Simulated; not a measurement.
# Ni2Yb2In4, PBE: a self-consistent calculation at fixed positions

Program: an electronic-structure code (development build), plane waves with its own PAW datasets. The cell matches entry 1537001 of the Crystallography Open Database, at 0.997 times its volume per atom.

## Input

Lengths are in Å, energies in eV and positions fractional. Keys for the starting density, mixing and convergence are left out.

```yaml
crystal:
  lattice:
    - [2.15111617, 5.15964195, 0.0]
    - [2.15111617, -5.15964195, 0.0]
    - [0.0, 0.0, -7.57313565]
  atoms:
    - { symbol: Ni, position: [0.78122, 0.21878, 0.75], spin: 2.0 }
    - { symbol: Ni, position: [0.21878, 0.78122, 0.25], spin: -2.0 }
    - { symbol: Yb, position: [0.06221, 0.93779, 0.75], spin: 1.0 }
    - { symbol: Yb, position: [0.93779, 0.06221, 0.25], spin: -1.0 }
    - { symbol: In, position: [0.35197, 0.64803, 0.94763] }
    - { symbol: In, position: [0.64803, 0.35197, 0.44763] }
    - { symbol: In, position: [0.64803, 0.35197, 0.05237] }
    - { symbol: In, position: [0.35197, 0.64803, 0.55237] }
kpoints:
  mp_grid: { grid: [5, 5, 3], shift: [0.5, 0.5, 0.5] }
magnetization:
  spin_polarized: true
scf:
  occupations: { method: methfessel_paxton, width: 0.1908 }
hamiltonian:
  pseudopotentials: { kind: paw }
  xc: pbe
basis:
  ecutwfc: 420
```

## Result

- Free energy: -61663.8428 eV per cell, -7707.9803 eV per atom (its zero depends on the PAW datasets)
- Energy extrapolated to zero smearing: -61663.8699 eV per cell
- Valence electrons: 136
- k-points at the start of the run: 18
- Spin: collinear
- Total spin moment of the cell: about 0.0 μB

Electrons near each atom are the smooth valence density's integral over a sphere (radii in Å: Ni 1.38, Yb 1.40, In 1.40). The spheres may overlap, only waves up to 11 Å⁻¹ are summed, and the values aren't ionic charges. The spin moments are the program's own, from other spheres that don't overlap.

| Atom | Electrons | Spin moment, μB |
|---|---|---|
| Ni 1 | 17.64 | 0.01 |
| Ni 2 | 17.64 | -0.01 |
| Yb 3 | 22.03 | 0.24 |
| Yb 4 | 22.03 | -0.24 |
| In 5 | 11.59 | 0.00 |
| In 6 | 11.59 | 0.00 |
| In 7 | 11.59 | 0.00 |
| In 8 | 11.59 | 0.00 |

Long-wave Fourier components of the smooth valence density, as its integral over the cell times exp(-iG·r), in electrons:

| h k l | d, Å | Re | Im |
|---|---|---|---|
| 1 -1 0 | 5.160 | -12.9 | 0.00 |
| 1 -1 1 | 4.264 | 3.43 | 0.00 |
| 1 -1 -1 | 4.264 | -3.43 | 0.00 |
| 0 1 0 | 3.971 | 18.6 | 0.00 |
| 1 0 0 | 3.971 | 18.6 | 0.00 |
| 0 0 2 | 3.787 | -38.5 | 0.00 |
| 0 1 1 | 3.517 | 6.23 | 0.00 |
| 0 1 -1 | 3.517 | -6.23 | 0.00 |
| 1 0 1 | 3.517 | -6.23 | 0.00 |
| 1 0 -1 | 3.517 | 6.23 | 0.00 |
| 1 -1 2 | 3.053 | -5.03 | 0.00 |
| 1 -1 -2 | 3.053 | -5.03 | 0.00 |
| 0 1 2 | 2.740 | -46.9 | 0.00 |
| 0 1 -2 | 2.740 | -46.9 | 0.00 |

This state isn't known to be the ground state.
